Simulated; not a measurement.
# Br4Ge4Na2In2, a composed functional: a self-consistent calculation at fixed positions

Program: an electronic-structure code (development build), plane waves with its own PAW datasets. The cell is a known structure type with other elements put in, at an estimated volume. It was generated, and needn't be a real material.

## Input

Lengths are in Å, energies in eV and positions fractional. Keys for the starting density, mixing and convergence are left out.

```yaml
crystal:
  lattice:
    - [0.0, 0.0, 6.440906]
    - [6.461899, 0.0, 0.0]
    - [3.23095, 7.238571, -3.220453]
  atoms:
    - { symbol: Br, position: [0.82266, 0.41528, 0.64532] }
    - { symbol: Br, position: [0.17734, 0.58472, 0.35468] }
    - { symbol: Br, position: [0.67734, 0.0606, 0.35468] }
    - { symbol: Br, position: [0.32266, 0.9394, 0.64532] }
    - { symbol: Ge, position: [0.59868, 0.6155, 0.19736] }
    - { symbol: Ge, position: [0.40132, 0.3845, 0.80264] }
    - { symbol: Ge, position: [0.90132, 0.81286, 0.80264] }
    - { symbol: Ge, position: [0.09868, 0.18714, 0.19736] }
    - { symbol: Na, position: [0.25, 0.0, 0.0] }
    - { symbol: Na, position: [0.75, 0.0, 0.0] }
    - { symbol: In, position: [0.75, 0.5, 0.0] }
    - { symbol: In, position: [0.25, 0.5, 0.0] }
kpoints:
  mp_grid: { grid: [3, 3, 3], shift: [0.0, 0.0, 0.0] }
magnetization:
  spin_polarized: false
scf:
  occupations: { method: fermi_dirac }
  lower_state_search: "off"
hamiltonian:
  pseudopotentials: { kind: paw }
  xc: { exchange: { b88: 0.11, slater: 0.89 }, correlation: vwn5 }
basis:
  ecutwfc: 420
```

## Result

- Free energy: -41659.5182 eV per cell, -3471.6265 eV per atom (its zero depends on the PAW datasets)
- Energy extrapolated to zero smearing: -41659.3833 eV per cell
- Valence electrons: 128
- k-points at the start of the run: 8
- Spin: not polarised

Electrons near each atom are the smooth valence density's integral over a sphere (radii in Å: Br 1.40, Ge 1.40, Na 1.40, In 1.40). The spheres may overlap, only waves up to 11 Å⁻¹ are summed, and the values aren't ionic charges.

| Atom | Electrons |
|---|---|
| Br 1 | 5.92 |
| Br 2 | 5.92 |
| Br 3 | 5.92 |
| Br 4 | 5.92 |
| Ge 5 | 12.71 |
| Ge 6 | 12.71 |
| Ge 7 | 12.71 |
| Ge 8 | 12.71 |
| Na 9 | 8.38 |
| Na 10 | 8.38 |
| In 11 | 11.82 |
| In 12 | 11.82 |

Long-wave Fourier components of the smooth valence density, as its integral over the cell times exp(-iG·r), in electrons:

| h k l | d, Å | Re | Im |
|---|---|---|---|
| 0 0 1 | 7.239 | 41.7 | 0.00 |
| 0 1 0 | 5.901 | -14.2 | 0.00 |
| 0 1 1 | 5.901 | -14.2 | 0.00 |
| 0 1 2 | 3.866 | -2.37 | 0.00 |
| 0 1 -1 | 3.866 | -2.37 | 0.00 |
| 1 1 1 | 3.859 | -27.0 | 0.00 |
| 1 1 -1 | 3.859 | 27.0 | 0.00 |
| 1 -1 0 | 3.859 | 27.0 | 0.00 |
| 1 -1 -2 | 3.859 | -27.0 | 0.00 |
| 0 0 2 | 3.619 | -5.35 | 0.00 |
| 0 2 1 | 3.231 | -19.2 | 0.00 |
| 2 0 -1 | 3.220 | 22.8 | 0.00 |
| 0 2 0 | 2.950 | 23.3 | 0.00 |
| 0 2 2 | 2.950 | 23.3 | 0.00 |

This state isn't known to be the ground state.
